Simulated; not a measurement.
# Ba2Ni2F8, a composed functional: a self-consistent calculation at fixed positions

Program: an electronic-structure code (development build), plane waves with its own PAW datasets. The cell is strained, with displaced atoms. It was generated, and needn't be a real material.

## Input

Lengths are in Å, energies in eV and positions fractional. Keys for the starting density, mixing and convergence are left out.

```yaml
crystal:
  lattice:
    - [4.042881, 0.020609, -0.010134]
    - [1.985536, -7.014549, -0.008484]
    - [0.014151, -0.002739, -5.690379]
  atoms:
    - { symbol: Ba, position: [0.142087, 0.679812, 0.238271] }
    - { symbol: Ba, position: [0.884649, 0.305561, 0.707679] }
    - { symbol: Ni, position: [0.449234, 0.166937, 0.34443], spin: 2.0 }
    - { symbol: Ni, position: [0.564655, 0.848509, 0.744648], spin: 2.0 }
    - { symbol: F, position: [0.359102, 0.410329, 0.484993] }
    - { symbol: F, position: [0.678752, 0.586446, 0.962592] }
    - { symbol: F, position: [0.321831, 0.331198, 0.981089] }
    - { symbol: F, position: [0.664139, 0.640979, 0.4927] }
    - { symbol: F, position: [0.517679, 0.962239, 0.119203] }
    - { symbol: F, position: [0.480349, 0.062764, 0.60465] }
    - { symbol: F, position: [0.922267, 0.143332, 0.257809] }
    - { symbol: F, position: [0.111637, 0.80234, 0.770114] }
kpoints:
  mp_grid: { grid: [5, 3, 3], shift: [0.0, 0.5, 0.0] }
magnetization:
  spin_polarized: true
scf:
  occupations: { method: fermi_dirac, width: 0.0465 }
hamiltonian:
  pseudopotentials: { kind: paw }
  xc:
    exchange: { pbe: { weight: 1.0, kappa: 0.53, mu: 0.1224 } }
    correlation: { pbesol: 1.0 }
basis:
  ecutwfc: 420
```

## Result

- Free energy: -29727.0878 eV per cell, -2477.2573 eV per atom (its zero depends on the PAW datasets)
- Energy extrapolated to zero smearing: -29727.0876 eV per cell
- Valence electrons: 112
- k-points at the start of the run: 23
- Spin: collinear
- Total spin moment of the cell: about 0.0 μB

Electrons near each atom are the smooth valence density's integral over a sphere (radii in Å: Ba 1.40, Ni 1.38, F 0.96). The spheres may overlap, only waves up to 11 Å⁻¹ are summed, and the values aren't ionic charges. The spin moments are the program's own, from other spheres that don't overlap.

| Atom | Electrons | Spin moment, μB |
|---|---|---|
| Ba 1 | 7.43 | 0.00 |
| Ba 2 | 7.49 | 0.00 |
| Ni 3 | 18.66 | 1.39 |
| Ni 4 | 17.99 | -1.45 |
| F 5 | 6.78 | 0.05 |
| F 6 | 6.69 | -0.04 |
| F 7 | 6.69 | 0.03 |
| F 8 | 6.72 | -0.06 |
| F 9 | 6.67 | 0.02 |
| F 10 | 6.97 | 0.01 |
| F 11 | 6.66 | 0.12 |
| F 12 | 6.68 | -0.10 |

Long-wave Fourier components of the smooth valence density, as its integral over the cell times exp(-iG·r), in electrons:

| h k l | d, Å | Re | Im |
|---|---|---|---|
| 0 1 0 | 7.025 | 12.0 | -1.86 |
| 0 0 1 | 5.690 | -10.8 | 3.38 |
| 0 1 1 | 4.424 | -24.9 | 8.56 |
| 0 1 -1 | 4.419 | 18.3 | 9.43 |
| 1 0 0 | 3.896 | -35.0 | -0.01 |
| 1 1 0 | 3.874 | -26.1 | 2.82 |
| 0 2 0 | 3.512 | -13.9 | -3.67 |
| 1 0 1 | 3.221 | 1.20 | -1.00 |
| 1 1 1 | 3.210 | 20.2 | -9.99 |
| 1 0 -1 | 3.208 | 17.6 | 3.24 |
| 1 1 -1 | 3.195 | -12.3 | -2.14 |
| 1 -1 0 | 3.076 | -2.30 | -1.46 |
| 1 2 0 | 3.045 | 1.87 | 2.99 |
| 0 2 1 | 2.990 | -27.9 | 8.18 |

This state isn't known to be the ground state.
